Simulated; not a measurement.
# F4Zn2, r2SCAN: a self-consistent calculation at fixed positions

Program: an electronic-structure code (development build), plane waves with its own PAW datasets. The cell is a crystal's, with a point defect. It was generated, and needn't be a real material.

## Input

Lengths are in Å, energies in eV and positions fractional. Keys for the starting density, mixing and convergence are left out.

```yaml
crystal:
  lattice:
    - [4.733216, -0.014416, 0.005649]
    - [-0.014416, 4.760288, -0.004382]
    - [0.003763, -0.002919, 3.163463]
  atoms:
    - { symbol: F, position: [0.998282, 0.99416, 0.016168] }
    - { symbol: Zn, position: [0.504813, 0.507244, 0.503528] }
    - { symbol: F, position: [0.298616, 0.309971, 0.005865] }
    - { symbol: F, position: [0.204602, 0.808575, 0.514749] }
    - { symbol: F, position: [0.693199, 0.698469, 0.001284] }
    - { symbol: Zn, position: [0.801051, 0.182308, 0.489877] }
kpoints:
  mp_grid: { grid: [4, 4, 6], shift: [0.5, 0.5, 0.5] }
magnetization:
  spin_polarized: false
scf:
  occupations: { method: methfessel_paxton, width: 0.0317 }
  lower_state_search: "off"
hamiltonian:
  pseudopotentials: { kind: paw }
  xc: r2scan
total_charge: 1
basis:
  ecutwfc: 500
```

## Result

- Free energy: -9889.7866 eV per cell, -1648.2978 eV per atom (its zero depends on the PAW datasets)
- Energy extrapolated to zero smearing: -9889.7864 eV per cell
- Valence electrons: 51
- k-points at the start of the run: 48
- Spin: not polarised

Electrons near each atom are the smooth valence density's integral over a sphere (radii in Å: F 0.96, Zn 1.40). The spheres may overlap, only waves up to 11 Å⁻¹ are summed, and the values aren't ionic charges.

| Atom | Electrons |
|---|---|
| F 1 | 6.55 |
| Zn 2 | 11.51 |
| F 3 | 6.59 |
| F 4 | 6.53 |
| F 5 | 6.61 |
| Zn 6 | 10.96 |

Long-wave Fourier components of the smooth valence density, as its integral over the cell times exp(-iG·r), in electrons:

| h k l | d, Å | Re | Im |
|---|---|---|---|
| 0 1 0 | 4.760 | -1.65 | -2.26 |
| 1 0 0 | 4.733 | -2.87 | 3.49 |
| 1 -1 0 | 3.367 | 14.8 | 2.89 |
| 1 1 0 | 3.346 | 19.9 | 0.06 |
| 0 0 1 | 3.163 | -5.91 | -0.66 |
| 0 1 -1 | 2.637 | 5.29 | 2.99 |
| 1 0 1 | 2.633 | 6.39 | -3.47 |
| 0 1 1 | 2.632 | 3.26 | 1.72 |
| 1 0 -1 | 2.627 | 4.81 | -2.21 |
| 0 2 0 | 2.380 | -3.48 | -2.37 |
| 2 0 0 | 2.367 | -5.15 | 1.18 |
| 1 -1 1 | 2.309 | 15.8 | -2.18 |
| 1 -1 -1 | 2.302 | 14.6 | -1.20 |
| 1 1 1 | 2.299 | -21.1 | 0.19 |

This state isn't known to be the ground state.
